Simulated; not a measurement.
# TeSe, r2SCAN0: a self-consistent calculation at fixed positions

Program: an electronic-structure code (development build), plane waves with its own PAW datasets. The cell is a known structure type with other elements put in, then strained and with its atoms displaced. It was generated, and needn't be a real material.

## Input

Lengths are in Å, energies in eV and positions fractional. Keys for the starting density, mixing and convergence are left out.

```yaml
crystal:
  lattice:
    - [-0.030891, 3.057137, 3.052114]
    - [3.06773, -0.001831, 3.023054]
    - [3.072712, 3.033059, -0.006813]
  atoms:
    - { symbol: Te, position: [0.015082, 0.976392, 0.030754] }
    - { symbol: Se, position: [0.222267, 0.223676, 0.275475] }
kpoints:
  mp_grid: { grid: [3, 3, 3], shift: [0, 0, 0] }
magnetization:
  spin_polarized: false
scf:
  occupations: { method: fermi_dirac }
hamiltonian:
  pseudopotentials: { kind: paw }
  xc: r2scan0
basis:
  ecutwfc: 500
```

## Result

The hybrid ran on the mesh above. Its free energy and density were then corrected to a 5×5×5 mesh, by adding the change that an r2SCAN run showed between the two meshes.

- Free energy: -12470.1807 eV per cell, -6235.0904 eV per atom (its zero depends on the PAW datasets)
- Valence electrons: 32
- k-points at the start of the run: 14
- Spin: not polarised

Electrons near each atom are the smooth valence density's integral over a sphere (radii in Å: Te 1.40, Se 1.40). The spheres may overlap, only waves up to 11 Å⁻¹ are summed, and the values aren't ionic charges.

| Atom | Electrons |
|---|---|
| Te 1 | 14.14 |
| Se 2 | 15.13 |

Long-wave Fourier components of the smooth valence density, as its integral over the cell times exp(-iG·r), in electrons:

| h k l | d, Å | Re | Im |
|---|---|---|---|
| 1 0 0 | 3.563 | 12.6 | -12.8 |
| 0 0 1 | 3.525 | 8.48 | -13.8 |
| 0 1 0 | 3.518 | 12.4 | -10.2 |
| 1 1 1 | 3.515 | 8.32 | 10.2 |
| 0 1 1 | 3.085 | -1.48 | -0.50 |
| 1 0 1 | 3.046 | -1.88 | -2.93 |
| 1 1 0 | 3.041 | -0.87 | -3.21 |
| 1 0 -1 | 2.179 | 14.5 | 3.42 |
| 1 -1 0 | 2.177 | 14.9 | -1.52 |
| 2 1 1 | 2.160 | 14.3 | 1.39 |
| 1 1 2 | 2.159 | 14.7 | -2.00 |
| 1 2 1 | 2.153 | 14.6 | 2.92 |
| 0 1 -1 | 2.144 | 14.1 | 4.86 |
| 1 -1 -1 | 1.867 | 4.21 | 6.86 |

This state isn't known to be the ground state.
